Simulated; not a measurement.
# Mo4S8Ga, r2SCAN: a self-consistent calculation at fixed positions

Program: an electronic-structure code (development build), plane waves with its own PAW datasets. The cell is a known structure type with other elements put in, at an estimated volume. It was generated, and needn't be a real material.

## Input

Lengths are in Å, energies in eV and positions fractional. Keys for the starting density, mixing and convergence are left out.

```yaml
crystal:
  lattice:
    - [0.0, 4.858213, 4.858213]
    - [4.858213, 0.0, 4.858213]
    - [4.858213, 4.858213, 0.0]
  atoms:
    - { symbol: Mo, position: [0.39926, 0.39926, 0.39926] }
    - { symbol: Mo, position: [0.80222, 0.39926, 0.39926] }
    - { symbol: Mo, position: [0.39926, 0.39926, 0.80222] }
    - { symbol: Mo, position: [0.39926, 0.80222, 0.39926] }
    - { symbol: S, position: [0.63631, 0.63631, 0.63631] }
    - { symbol: S, position: [0.09107, 0.63631, 0.63631] }
    - { symbol: S, position: [0.63631, 0.63631, 0.09107] }
    - { symbol: S, position: [0.63631, 0.09107, 0.63631] }
    - { symbol: S, position: [0.13649, 0.13649, 0.13649] }
    - { symbol: S, position: [0.59053, 0.13649, 0.13649] }
    - { symbol: S, position: [0.13649, 0.13649, 0.59053] }
    - { symbol: S, position: [0.13649, 0.59053, 0.13649] }
    - { symbol: Ga, position: [0.0, 0.0, 0.0] }
kpoints:
  mp_grid: { grid: [3, 3, 3], shift: [0.0, 0.0, 0.0] }
magnetization:
  spin_polarized: false
scf:
  occupations: { method: fermi_dirac }
  lower_state_search: "off"
hamiltonian:
  pseudopotentials: { kind: paw }
  xc: r2scan
basis:
  ecutwfc: 500
```

## Result

- Free energy: -30919.1391 eV per cell, -2378.3953 eV per atom (its zero depends on the PAW datasets)
- Energy extrapolated to zero smearing: -30919.0202 eV per cell
- Valence electrons: 117
- k-points at the start of the run: 4
- Spin: not polarised

Electrons near each atom are the smooth valence density's integral over a sphere (radii in Å: Mo 1.40, S 1.32, Ga 1.40). The spheres may overlap, only waves up to 11 Å⁻¹ are summed, and the values aren't ionic charges.

| Atom | Electrons |
|---|---|
| Mo 1 | 12.92 |
| Mo 2 | 12.92 |
| Mo 3 | 12.92 |
| Mo 4 | 12.92 |
| S 5 | 5.58 |
| S 6 | 5.58 |
| S 7 | 5.58 |
| S 8 | 5.58 |
| S 9 | 5.47 |
| S 10 | 5.47 |
| S 11 | 5.47 |
| S 12 | 5.47 |
| Ga 13 | 12.26 |

Long-wave Fourier components of the smooth valence density, as its integral over the cell times exp(-iG·r), in electrons:

| h k l | d, Å | Re | Im |
|---|---|---|---|
| 0 0 1 | 5.610 | -12.9 | -9.53 |
| 0 1 0 | 5.610 | -12.9 | -9.53 |
| 1 0 0 | 5.610 | -12.9 | -9.53 |
| 1 1 1 | 5.610 | -12.9 | 9.53 |
| 0 1 1 | 4.858 | 19.2 | 0.00 |
| 1 0 1 | 4.858 | 19.2 | 0.00 |
| 1 1 0 | 4.858 | 19.2 | 0.00 |
| 0 1 -1 | 3.435 | 13.3 | 0.00 |
| 1 0 -1 | 3.435 | 13.3 | 0.00 |
| 1 1 2 | 3.435 | 13.3 | 0.00 |
| 1 2 1 | 3.435 | 13.3 | 0.00 |
| 1 -1 0 | 3.435 | 13.3 | 0.00 |
| 2 1 1 | 3.435 | 13.3 | 0.00 |
| 0 1 2 | 2.930 | 15.1 | -9.94 |

This state isn't known to be the ground state.
